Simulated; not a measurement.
# Bi2O6Cr2, a composed functional: a self-consistent calculation at fixed positions

Program: an electronic-structure code (development build), plane waves with its own PAW datasets. The cell is a known structure type with other elements put in, at an estimated volume. It was generated, and needn't be a real material.

## Input

Lengths are in Å, energies in eV and positions fractional. Keys for the starting density, mixing and convergence are left out.

```yaml
crystal:
  lattice:
    - [2.69549243, 4.66872419, 0.0]
    - [-2.69549243, 4.66872419, 0.0]
    - [0.0, -3.11248313, 4.47734352]
  atoms:
    - { symbol: Bi, position: [0.0, 0.0, 0.0] }
    - { symbol: Bi, position: [0.5, 0.5, 0.5] }
    - { symbol: O, position: [0.4907, 0.4354, 0.8743] }
    - { symbol: O, position: [0.9482, 0.4907, 0.8743] }
    - { symbol: O, position: [0.4354, 0.9482, 0.8743] }
    - { symbol: O, position: [0.4482, 0.9354, 0.3743] }
    - { symbol: O, position: [0.9354, 0.9907, 0.3743] }
    - { symbol: O, position: [0.9907, 0.4482, 0.3743] }
    - { symbol: Cr, position: [0.2222, 0.2222, 0.6666] }
    - { symbol: Cr, position: [0.7222, 0.7222, 0.1666] }
kpoints:
  mp_grid: { grid: [4, 4, 4], shift: [0.0, 0.0, 0.0] }
magnetization:
  spin_polarized: false
scf:
  occupations: { method: fermi_dirac, width: 0.0567 }
  lower_state_search: "off"
hamiltonian:
  pseudopotentials: { kind: paw }
  xc: { exchange: { rpbe: 0.39, b88: 0.61 }, correlation: lda }
basis:
  ecutwfc: 420
```

## Result

- Free energy: -35330.1529 eV per cell, -3533.0153 eV per atom (its zero depends on the PAW datasets)
- Energy extrapolated to zero smearing: -35330.0807 eV per cell
- Valence electrons: 94
- k-points at the start of the run: 13
- Spin: not polarised

Electrons near each atom are the smooth valence density's integral over a sphere (radii in Å: Bi 1.40, O 0.95, Cr 1.40). The spheres may overlap, only waves up to 11 Å⁻¹ are summed, and the values aren't ionic charges.

| Atom | Electrons |
|---|---|
| Bi 1 | 12.69 |
| Bi 2 | 12.69 |
| O 3 | 5.79 |
| O 4 | 5.79 |
| O 5 | 5.79 |
| O 6 | 5.79 |
| O 7 | 5.79 |
| O 8 | 5.79 |
| Cr 9 | 14.77 |
| Cr 10 | 14.77 |

Long-wave Fourier components of the smooth valence density, as its integral over the cell times exp(-iG·r), in electrons:

| h k l | d, Å | Re | Im |
|---|---|---|---|
| 0 1 -1 | 3.833 | -8.60 | 13.3 |
| 1 0 -1 | 3.833 | -8.60 | 13.3 |
| 1 1 0 | 3.833 | -8.60 | -13.3 |
| 0 1 1 | 2.726 | 22.6 | 4.74 |
| 1 0 1 | 2.726 | 22.6 | 4.74 |
| 1 1 -2 | 2.726 | 22.6 | -4.74 |
| 1 -1 0 | 2.696 | 22.8 | 0.00 |
| 1 2 -1 | 2.696 | 22.8 | 0.00 |
| 2 1 -1 | 2.696 | 22.8 | 0.00 |
| 1 -1 1 | 2.309 | 3.59 | -3.52 |
| 1 -1 -1 | 2.309 | -3.59 | -3.52 |
| 1 2 0 | 2.309 | 3.59 | -3.52 |
| 1 2 -2 | 2.309 | -3.59 | -3.52 |
| 2 1 0 | 2.309 | -3.59 | 3.52 |

This state isn't known to be the ground state.
